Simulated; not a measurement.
# Pd2YbCeGa4Li2Ru2, a composed functional +U: a self-consistent calculation at fixed positions

Program: an electronic-structure code (development build), plane waves with its own PAW datasets. The cell is a stack of two films. It was generated, and needn't be a real material.

## Input

Lengths are in Å, energies in eV and positions fractional. Keys for the starting density, mixing and convergence are left out.

```yaml
crystal:
  lattice:
    - [4.626772, -0.04248, 0.069015]
    - [2.276597, 4.161887, 0.012258]
    - [0.178054, -0.066283, 11.888366]
  atoms:
    - { symbol: Pd, position: [0.481156, 0.101522, 0.047643] }
    - { symbol: Pd, position: [0.161966, 0.753531, 0.229903] }
    - { symbol: Yb, position: [0.800515, 0.429094, 0.140774] }
    - { symbol: Ce, position: [0.488752, 0.095631, 0.329159] }
    - { symbol: Ga, position: [0.36781, 0.303795, 0.593516] }
    - { symbol: Ga, position: [0.690411, 0.647741, 0.851418] }
    - { symbol: Ga, position: [0.707503, 0.622867, 0.462195] }
    - { symbol: Ga, position: [0.027173, 0.95805, 0.717787] }
    - { symbol: Li, position: [0.689883, 0.631613, 0.650101] }
    - { symbol: Li, position: [0.03635, 0.967562, 0.917089] }
    - { symbol: Ru, position: [0.015717, 0.985681, 0.520235] }
    - { symbol: Ru, position: [0.361657, 0.287472, 0.78182] }
kpoints:
  mp_grid: { grid: [5, 4, 2], shift: [0.0, 0.0, 0.0] }
magnetization:
  spin_polarized: false
scf:
  occupations: { method: fermi_dirac }
hamiltonian:
  pseudopotentials: { kind: paw }
  xc:
    exchange: { pbe: { weight: 1.0, kappa: 0.59, mu: 0.2722 } }
    correlation: pbesol
  hubbard:
    projectors: all-electron-ortho-atomic
    sites:
      - { species: Ce, l: f, u_eff: 6.82 }
      - { species: Ru, l: d, u_eff: 2.71 }
      - { species: Yb, l: f, u_eff: 5.33 }
basis:
  ecutwfc: 420
```

## Result

- Free energy: -61986.0726 eV per cell, -5165.5060 eV per atom (its zero depends on the PAW datasets)
- Energy extrapolated to zero smearing: -61985.9299 eV per cell
- Valence electrons: 162
- k-points at the start of the run: 22
- Spin: not polarised

Electrons near each atom are the smooth valence density's integral over a sphere (radii in Å: Pd 1.40, Yb 1.40, Ce 1.40, Ga 1.40, Li 1.40, Ru 1.40). The spheres may overlap, only waves up to 11 Å⁻¹ are summed, and the values aren't ionic charges.

| Atom | Electrons |
|---|---|
| Pd 1 | 17.17 |
| Pd 2 | 17.32 |
| Yb 3 | 22.23 |
| Ce 4 | 9.38 |
| Ga 5 | 12.26 |
| Ga 6 | 11.87 |
| Ga 7 | 12.16 |
| Ga 8 | 12.16 |
| Li 9 | 3.01 |
| Li 10 | 2.74 |
| Ru 11 | 15.12 |
| Ru 12 | 15.12 |

Eigenvalues of the Hubbard occupation matrices (for one spin):

- Yb 3 4f: 0.99 0.99 0.99 0.99 0.99 1.00 1.00
- Ce 4 4f: 0.00 0.01 0.01 0.01 0.01 0.01 0.40
- Ru 11 4d: 0.70 0.72 0.76 0.82 0.83
- Ru 12 4d: 0.70 0.74 0.77 0.82 0.84

Long-wave Fourier components of the smooth valence density, as its integral over the cell times exp(-iG·r), in electrons:

| h k l | d, Å | Re | Im |
|---|---|---|---|
| 0 0 1 | 11.884 | -0.97 | -2.88 |
| 0 0 2 | 5.942 | -9.51 | -23.5 |
| 0 1 0 | 4.182 | 3.05 | -6.60 |
| 1 0 0 | 4.078 | -5.24 | 5.40 |
| 1 1 0 | 4.017 | -2.40 | -1.61 |
| 0 0 3 | 3.961 | -32.0 | -10.7 |
| 0 1 -1 | 3.958 | -17.5 | -16.1 |
| 0 1 1 | 3.932 | 1.47 | 0.08 |
| 1 0 1 | 3.895 | -2.72 | 5.03 |
| 1 1 1 | 3.830 | -24.1 | -13.0 |
| 1 0 -1 | 3.821 | -21.5 | 12.7 |
| 1 1 -1 | 3.782 | -1.40 | -0.80 |
| 0 1 -2 | 3.437 | 27.5 | -10.6 |
| 1 0 2 | 3.413 | -11.5 | 6.62 |

This state isn't known to be the ground state.
